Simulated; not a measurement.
# F6NaPbCs2, r2SCAN: a self-consistent calculation at fixed positions

Program: an electronic-structure code (development build), plane waves with its own PAW datasets. The cell is a known structure type with other elements put in, then strained and with its atoms displaced. It was generated, and needn't be a real material.

## Input

Lengths are in Å, energies in eV and positions fractional. Keys for the starting density, mixing and convergence are left out.

```yaml
crystal:
  lattice:
    - [0.017088, 4.755342, 4.754952]
    - [4.612148, 0.109235, 4.662806]
    - [4.699974, 4.751022, 0.021408]
  atoms:
    - { symbol: F, position: [0.745855, 0.233392, 0.243411] }
    - { symbol: F, position: [0.200145, 0.773937, 0.240757] }
    - { symbol: F, position: [0.282292, 0.743653, 0.736577] }
    - { symbol: F, position: [0.737465, 0.252764, 0.739119] }
    - { symbol: F, position: [0.228411, 0.24178, 0.741618] }
    - { symbol: F, position: [0.758052, 0.797206, 0.234972] }
    - { symbol: Na, position: [0.501569, 0.517775, 0.484198] }
    - { symbol: Pb, position: [0.028, 0.99765, 0.986924] }
    - { symbol: Cs, position: [0.245046, 0.261846, 0.275258] }
    - { symbol: Cs, position: [0.764851, 0.724072, 0.752172] }
kpoints:
  mp_grid: { grid: [4, 4, 4], shift: [0.0, 0.5, 0.5] }
magnetization:
  spin_polarized: false
scf:
  occupations: { method: fermi_dirac }
  lower_state_search: "off"
hamiltonian:
  pseudopotentials: { kind: paw }
  xc: r2scan
basis:
  ecutwfc: 500
```

## Result

- Free energy: -29648.7942 eV per cell, -2964.8794 eV per atom (its zero depends on the PAW datasets)
- Energy extrapolated to zero smearing: -29648.7356 eV per cell
- Valence electrons: 83
- k-points at the start of the run: 32
- Spin: not polarised

Electrons near each atom are the smooth valence density's integral over a sphere (radii in Å: F 0.96, Na 1.40, Pb 1.40, Cs 1.40). The spheres may overlap, only waves up to 11 Å⁻¹ are summed, and the values aren't ionic charges.

| Atom | Electrons |
|---|---|
| F 1 | 6.68 |
| F 2 | 6.75 |
| F 3 | 6.68 |
| F 4 | 6.66 |
| F 5 | 6.72 |
| F 6 | 6.69 |
| Na 7 | 8.27 |
| Pb 8 | 12.02 |
| Cs 9 | 6.68 |
| Cs 10 | 6.68 |

Long-wave Fourier components of the smooth valence density, as its integral over the cell times exp(-iG·r), in electrons:

| h k l | d, Å | Re | Im |
|---|---|---|---|
| 1 1 1 | 5.461 | 10.1 | -0.46 |
| 1 0 0 | 5.435 | 4.88 | -1.20 |
| 0 0 1 | 5.429 | 2.07 | 0.28 |
| 0 1 0 | 5.294 | 5.19 | 0.55 |
| 1 1 0 | 4.697 | 20.0 | -0.44 |
| 1 0 1 | 4.697 | 20.2 | -1.12 |
| 0 1 1 | 4.646 | 19.9 | -1.30 |
| 2 1 1 | 3.362 | 11.8 | -8.12 |
| 1 1 2 | 3.341 | 10.6 | -3.82 |
| 1 0 -1 | 3.329 | 10.4 | 1.19 |
| 0 1 -1 | 3.281 | 10.8 | 2.93 |
| 1 2 1 | 3.278 | 11.4 | -0.55 |
| 1 -1 0 | 3.266 | 10.6 | -0.73 |
| 2 1 2 | 2.862 | 3.94 | -1.78 |

This state isn't known to be the ground state.
